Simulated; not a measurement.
# Cd2Br4, r2SCAN: a self-consistent calculation at fixed positions

Program: an electronic-structure code (development build), plane waves with its own PAW datasets. The cell is a known structure type with other elements put in, at an estimated volume, with no exact symmetry. It was generated, and needn't be a real material.

## Input

Lengths are in Å, energies in eV and positions fractional. Keys for the starting density, mixing and convergence are left out.

```yaml
crystal:
  lattice:
    - [5.92867335, 3.35241049, 0.09113292]
    - [-2.03409398, 3.4526433, -0.01706064]
    - [2.06145559, 1.13564355, 6.50406195]
  atoms:
    - { symbol: Cd, position: [0.995407, 0.011538, 0.99023] }
    - { symbol: Cd, position: [0.529881, 0.495276, 0.997518] }
    - { symbol: Br, position: [0.255626, 0.518246, 0.73347] }
    - { symbol: Br, position: [0.732359, 0.015194, 0.761677] }
    - { symbol: Br, position: [0.24035, 0.00471, 0.268846] }
    - { symbol: Br, position: [0.743199, 0.508384, 0.265059] }
kpoints:
  mp_grid: { grid: [3, 5, 3], shift: [0.5, 0.0, 0.0] }
magnetization:
  spin_polarized: false
scf:
  occupations: { method: fermi_dirac, width: 0.0536 }
  lower_state_search: "off"
hamiltonian:
  pseudopotentials: { kind: paw }
  xc: r2scan
basis:
  ecutwfc: 500
```

## Result

- Free energy: -27713.7768 eV per cell, -4618.9628 eV per atom (its zero depends on the PAW datasets)
- Energy extrapolated to zero smearing: -27713.7768 eV per cell
- Valence electrons: 68
- k-points at the start of the run: 23
- Spin: not polarised

Electrons near each atom are the smooth valence density's integral over a sphere (radii in Å: Cd 1.40, Br 1.40). The spheres may overlap, only waves up to 11 Å⁻¹ are summed, and the values aren't ionic charges.

| Atom | Electrons |
|---|---|
| Cd 1 | 18.48 |
| Cd 2 | 18.56 |
| Br 3 | 6.06 |
| Br 4 | 6.14 |
| Br 5 | 6.04 |
| Br 6 | 6.08 |

Long-wave Fourier components of the smooth valence density, as its integral over the cell times exp(-iG·r), in electrons:

| h k l | d, Å | Re | Im |
|---|---|---|---|
| 0 0 1 | 6.472 | 34.4 | 1.32 |
| 1 0 0 | 6.373 | -0.42 | 3.72 |
| 1 0 1 | 5.644 | 0.18 | 4.78 |
| 0 1 0 | 4.006 | -0.02 | -1.42 |
| 1 0 -1 | 3.904 | 0.21 | 4.15 |
| 0 1 -1 | 3.419 | 0.39 | -2.20 |
| 1 -1 0 | 3.413 | 28.1 | -1.72 |
| 1 0 2 | 3.412 | -0.62 | 4.42 |
| 0 1 1 | 3.394 | 0.56 | -0.88 |
| 1 1 0 | 3.371 | 29.1 | -2.93 |
| 2 0 1 | 3.368 | 28.3 | -3.31 |
| 1 -1 1 | 3.297 | 14.5 | -1.53 |
| 1 1 1 | 3.238 | 15.0 | -0.78 |
| 0 0 2 | 3.236 | 15.2 | 3.37 |

This state isn't known to be the ground state.
